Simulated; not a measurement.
# Ba2FeCdO6, PBE +U: a self-consistent calculation at fixed positions

Program: an electronic-structure code (development build), plane waves with its own PAW datasets. The cell is a known structure type with other elements put in, then strained and with its atoms displaced. It was generated, and needn't be a real material.

## Input

Lengths are in Å, energies in eV and positions fractional. Keys for the starting density, mixing and convergence are left out.

```yaml
crystal:
  lattice:
    - [0.011065, 3.885308, 4.007416]
    - [4.048772, -0.036416, 4.054897]
    - [4.0657, 3.949717, -0.053344]
  atoms:
    - { symbol: Ba, position: [0.255321, 0.239611, 0.233296] }
    - { symbol: Ba, position: [0.73371, 0.75724, 0.755618] }
    - { symbol: Fe, position: [0.52879, 0.500499, 0.499941] }
    - { symbol: Cd, position: [0.959341, 0.994961, 0.013329] }
    - { symbol: O, position: [0.737676, 0.218115, 0.251334] }
    - { symbol: O, position: [0.252483, 0.760533, 0.267569] }
    - { symbol: O, position: [0.204935, 0.743778, 0.792843] }
    - { symbol: O, position: [0.760789, 0.218631, 0.78051] }
    - { symbol: O, position: [0.253576, 0.236849, 0.758677] }
    - { symbol: O, position: [0.782725, 0.774052, 0.235904] }
kpoints:
  mp_grid: { grid: [4, 4, 4], shift: [0.5, 0.0, 0.0] }
magnetization:
  spin_polarized: true
  magnetic_field: -7.24
scf:
  occupations: { method: fermi_dirac }
hamiltonian:
  pseudopotentials: { kind: paw }
  xc: pbe
  hubbard:
    projectors: all-electron-ortho-atomic
    sites: [{ species: Fe, l: d, u_eff: 5.32 }]
basis:
  ecutwfc: 420
```

## Result

- Free energy: -28029.6647 eV per cell, -2802.9665 eV per atom (its zero depends on the PAW datasets)
- Energy extrapolated to zero smearing: -28029.6082 eV per cell
- Valence electrons: 92
- k-points at the start of the run: 32
- Spin: collinear
- Total spin moment of the cell: about -4.1 μB

Electrons near each atom are the smooth valence density's integral over a sphere (radii in Å: Ba 1.40, Fe 1.40, Cd 1.40, O 0.95). The spheres may overlap, only waves up to 11 Å⁻¹ are summed, and the values aren't ionic charges. The spin moments are the program's own, from other spheres that don't overlap.

| Atom | Electrons | Spin moment, μB |
|---|---|---|
| Ba 1 | 7.46 | 0.00 |
| Ba 2 | 7.45 | 0.00 |
| Fe 3 | 15.29 | -3.67 |
| Cd 4 | 21.23 | 0.11 |
| O 5 | 5.69 | -0.02 |
| O 6 | 5.60 | -0.08 |
| O 7 | 5.66 | -0.02 |
| O 8 | 5.87 | 0.01 |
| O 9 | 5.56 | -0.10 |
| O 10 | 5.96 | 0.00 |

Eigenvalues of the Hubbard occupation matrices (spin up; spin down):

- Fe 3 3d: 0.07 0.10 0.10 0.35 0.38; 0.96 0.98 1.00 1.00 1.00

Long-wave Fourier components of the smooth valence density, as its integral over the cell times exp(-iG·r), in electrons:

| h k l | d, Å | Re | Im |
|---|---|---|---|
| 0 0 1 | 4.687 | 6.47 | -1.59 |
| 0 1 0 | 4.661 | 7.27 | 0.71 |
| 1 1 1 | 4.604 | 4.13 | 5.67 |
| 1 0 0 | 4.587 | 4.23 | 6.45 |
| 1 1 0 | 4.057 | 26.9 | 6.43 |
| 0 1 1 | 4.052 | 28.1 | -2.19 |
| 1 0 1 | 3.935 | 27.6 | 1.06 |
| 1 0 -1 | 2.869 | 21.1 | 1.71 |
| 1 2 1 | 2.865 | 21.3 | 0.00 |
| 0 1 -1 | 2.861 | 21.3 | 2.09 |
| 1 1 2 | 2.833 | 21.1 | 1.46 |
| 1 -1 0 | 2.813 | 20.5 | 0.78 |
| 2 1 1 | 2.789 | 18.7 | 8.79 |
| 1 1 -1 | 2.459 | 0.64 | 6.86 |

This state isn't known to be the ground state.
